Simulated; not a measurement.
# Ga4Pd4Ce4, a composed functional: a self-consistent calculation at fixed positions

Program: an electronic-structure code (development build), plane waves with its own PAW datasets. The cell is a known structure type with other elements put in, at an estimated volume. It was generated, and needn't be a real material.

## Input

Lengths are in Å, energies in eV and positions fractional. Keys for the starting density, mixing and convergence are left out.

```yaml
crystal:
  lattice:
    - [6.960115, 0.0, 0.0]
    - [0.0, 4.421314, 0.0]
    - [0.0, 0.0, 7.603931]
  atoms:
    - { symbol: Ga, position: [0.301, 0.25, 0.41] }
    - { symbol: Ga, position: [0.199, 0.75, 0.91] }
    - { symbol: Ga, position: [0.801, 0.25, 0.09] }
    - { symbol: Ga, position: [0.699, 0.75, 0.59] }
    - { symbol: Pd, position: [0.199, 0.25, 0.09] }
    - { symbol: Pd, position: [0.301, 0.75, 0.59] }
    - { symbol: Pd, position: [0.699, 0.25, 0.41] }
    - { symbol: Pd, position: [0.801, 0.75, 0.91] }
    - { symbol: Ce, position: [0.0, 0.25, 0.7] }
    - { symbol: Ce, position: [0.5, 0.75, 0.2] }
    - { symbol: Ce, position: [0.5, 0.25, 0.8] }
    - { symbol: Ce, position: [0.0, 0.75, 0.3] }
kpoints:
  mp_grid: { grid: [3, 4, 3], shift: [0.0, 0.5, 0.0] }
magnetization:
  spin_polarized: false
scf:
  occupations: { method: fermi_dirac }
  lower_state_search: "off"
hamiltonian:
  pseudopotentials: { kind: paw }
  xc: { exchange: { rpw86: 0.22, slater: 0.78 }, correlation: pbe }
basis:
  ecutwfc: 420
```

## Result

- Free energy: -67785.8423 eV per cell, -5648.8202 eV per atom (its zero depends on the PAW datasets)
- Energy extrapolated to zero smearing: -67785.4675 eV per cell
- Valence electrons: 172
- k-points at the start of the run: 8
- Spin: not polarised

Electrons near each atom are the smooth valence density's integral over a sphere (radii in Å: Ga 1.40, Pd 1.40, Ce 1.40). The spheres may overlap, only waves up to 11 Å⁻¹ are summed, and the values aren't ionic charges.

| Atom | Electrons |
|---|---|
| Ga 1 | 12.30 |
| Ga 2 | 12.30 |
| Ga 3 | 12.30 |
| Ga 4 | 12.30 |
| Pd 5 | 17.41 |
| Pd 6 | 17.41 |
| Pd 7 | 17.41 |
| Pd 8 | 17.41 |
| Ce 9 | 9.39 |
| Ce 10 | 9.39 |
| Ce 11 | 9.39 |
| Ce 12 | 9.39 |

Long-wave Fourier components of the smooth valence density, as its integral over the cell times exp(-iG·r), in electrons:

| h k l | d, Å | Re | Im |
|---|---|---|---|
| 1 0 1 | 5.134 | 18.0 | 0.00 |
| 1 0 -1 | 5.134 | 18.0 | 0.00 |
| 0 1 1 | 3.822 | -26.8 | 0.00 |
| 0 1 -1 | 3.822 | 26.8 | 0.00 |
| 0 0 2 | 3.802 | 19.9 | 0.00 |
| 2 0 0 | 3.480 | -50.1 | 0.00 |
| 1 1 1 | 3.350 | -9.50 | 0.00 |
| 1 1 -1 | 3.350 | -9.50 | 0.00 |
| 1 -1 1 | 3.350 | 9.50 | 0.00 |
| 1 -1 -1 | 3.350 | 9.50 | 0.00 |
| 1 0 2 | 3.337 | -10.2 | 0.00 |
| 1 0 -2 | 3.337 | 10.2 | 0.00 |
| 2 0 1 | 3.164 | -3.50 | 0.00 |
| 2 0 -1 | 3.164 | 3.50 | 0.00 |

This state isn't known to be the ground state.
